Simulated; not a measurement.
# Ge6Gd4, r2SCAN: a self-consistent calculation at fixed positions

Program: an electronic-structure code (development build), plane waves with its own PAW datasets. The cell is a known structure type with other elements put in, at an estimated volume. It was generated, and needn't be a real material.

## Input

Lengths are in Å, energies in eV and positions fractional. Keys for the starting density, mixing and convergence are left out.

```yaml
crystal:
  lattice:
    - [0.0, 3.563305, 0.0]
    - [7.344004, -1.781652, 0.0]
    - [-2.640567, 1.781652, -8.391713]
  atoms:
    - { symbol: Ge, position: [0.9523, 0.6358, 0.7312] }
    - { symbol: Ge, position: [0.0477, 0.3642, 0.2688] }
    - { symbol: Ge, position: [0.7709, 0.6605, 0.1187] }
    - { symbol: Ge, position: [0.2291, 0.3395, 0.8813] }
    - { symbol: Gd, position: [0.4172, 0.7867, 0.9523] }
    - { symbol: Gd, position: [0.5828, 0.2133, 0.0477] }
    - { symbol: Gd, position: [0.1333, 0.9807, 0.7141] }
    - { symbol: Gd, position: [0.8667, 0.0193, 0.2859] }
    - { symbol: Ge, position: [0.6597, 0.8069, 0.4875] }
    - { symbol: Ge, position: [0.3403, 0.1931, 0.5125] }
kpoints:
  mp_grid: { grid: [5, 3, 2], shift: [0.0, 0.5, 0.5] }
magnetization:
  spin_polarized: false
scf:
  occupations: { method: methfessel_paxton, width: 0.0119 }
hamiltonian:
  pseudopotentials: { kind: paw }
  xc: r2scan
basis:
  ecutwfc: 500
```

## Result

- Free energy: -63164.0974 eV per cell, -6316.4097 eV per atom (its zero depends on the PAW datasets)
- Energy extrapolated to zero smearing: -63164.0973 eV per cell
- Valence electrons: 156
- k-points at the start of the run: 15
- Spin: not polarised

Electrons near each atom are the smooth valence density's integral over a sphere (radii in Å: Ge 1.40, Gd 1.40). The spheres may overlap, only waves up to 11 Å⁻¹ are summed, and the values aren't ionic charges.

| Atom | Electrons |
|---|---|
| Ge 1 | 12.94 |
| Ge 2 | 12.94 |
| Ge 3 | 13.02 |
| Ge 4 | 13.02 |
| Gd 5 | 16.34 |
| Gd 6 | 16.34 |
| Gd 7 | 16.32 |
| Gd 8 | 16.32 |
| Ge 9 | 12.86 |
| Ge 10 | 12.86 |

Long-wave Fourier components of the smooth valence density, as its integral over the cell times exp(-iG·r), in electrons:

| h k l | d, Å | Re | Im |
|---|---|---|---|
| 0 0 1 | 8.392 | 14.2 | 0.00 |
| 0 1 0 | 7.005 | 17.3 | 0.00 |
| 0 1 -1 | 6.406 | -1.79 | 0.00 |
| 0 1 1 | 4.725 | -29.6 | 0.00 |
| 0 1 -2 | 4.198 | -3.92 | 0.00 |
| 0 0 2 | 4.196 | 0.15 | 0.00 |
| 0 2 -1 | 3.645 | -16.9 | 0.00 |
| 0 2 0 | 3.503 | -26.4 | 0.00 |
| 1 0 0 | 3.433 | 7.03 | 0.00 |
| 1 -1 1 | 3.433 | 7.03 | 0.00 |
| 1 0 1 | 3.334 | 17.5 | 0.00 |
| 1 -1 0 | 3.334 | 17.5 | 0.00 |
| 0 2 -2 | 3.203 | -20.7 | 0.00 |
| 0 1 2 | 3.201 | 9.78 | 0.00 |

This state isn't known to be the ground state.
